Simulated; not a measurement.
# C2Y4, PBE: a self-consistent calculation at fixed positions

Program: an electronic-structure code (development build), plane waves with its own PAW datasets. The cell is strained, with displaced atoms. It was generated, and needn't be a real material.

## Input

Lengths are in Å, energies in eV and positions fractional. Keys for the starting density, mixing and convergence are left out.

```yaml
crystal:
  lattice:
    - [5.720192, 3.25614, 0.037978]
    - [-1.795784, 3.063975, -0.01297]
    - [-0.013392, -2.075122, 5.997511]
  atoms:
    - { symbol: C, position: [0.995366, 0.024065, 0.971838] }
    - { symbol: C, position: [0.520101, 0.555752, 0.035648] }
    - { symbol: "Y", position: [0.115439, 0.425642, 0.768616] }
    - { symbol: "Y", position: [0.57739, 0.877815, 0.768717] }
    - { symbol: "Y", position: [0.355912, 0.158435, 0.255781] }
    - { symbol: "Y", position: [0.910411, 0.640717, 0.294567] }
kpoints:
  mp_grid: { grid: [3, 5, 3], shift: [0.5, 0.0, 0.0] }
magnetization:
  spin_polarized: false
scf:
  occupations: { method: fermi_dirac }
  lower_state_search: "off"
hamiltonian:
  pseudopotentials: { kind: paw }
  xc: pbe
basis:
  ecutwfc: 420
```

## Result

- Free energy: -15896.4522 eV per cell, -2649.4087 eV per atom (its zero depends on the PAW datasets)
- Energy extrapolated to zero smearing: -15896.3619 eV per cell
- Valence electrons: 52
- k-points at the start of the run: 23
- Spin: not polarised

Electrons near each atom are the smooth valence density's integral over a sphere (radii in Å: C 1.06, Y 1.40). The spheres may overlap, only waves up to 11 Å⁻¹ are summed, and the values aren't ionic charges.

| Atom | Electrons |
|---|---|
| C 1 | 3.53 |
| C 2 | 3.53 |
| Y 3 | 9.00 |
| Y 4 | 8.89 |
| Y 5 | 8.87 |
| Y 6 | 8.79 |

Long-wave Fourier components of the smooth valence density, as its integral over the cell times exp(-iG·r), in electrons:

| h k l | d, Å | Re | Im |
|---|---|---|---|
| 1 0 0 | 6.487 | 0.88 | -3.54 |
| 0 0 1 | 5.997 | 6.54 | 0.08 |
| 1 0 -1 | 4.828 | -1.22 | 0.64 |
| 1 0 1 | 4.074 | -2.02 | -1.46 |
| 0 1 -1 | 3.412 | 2.68 | -0.75 |
| 0 1 0 | 3.398 | -1.39 | 1.54 |
| 2 0 0 | 3.244 | 10.2 | -0.32 |
| 1 -1 0 | 3.089 | 2.25 | 0.75 |
| 2 0 -1 | 3.079 | -14.7 | -5.77 |
| 1 1 -1 | 3.064 | 2.88 | -1.79 |
| 0 0 2 | 2.998 | -15.2 | 5.40 |
| 1 -1 1 | 2.977 | -15.1 | -1.04 |
| 1 1 0 | 2.938 | -15.3 | 0.50 |
| 1 0 -2 | 2.916 | 1.07 | -0.81 |

This state isn't known to be the ground state.
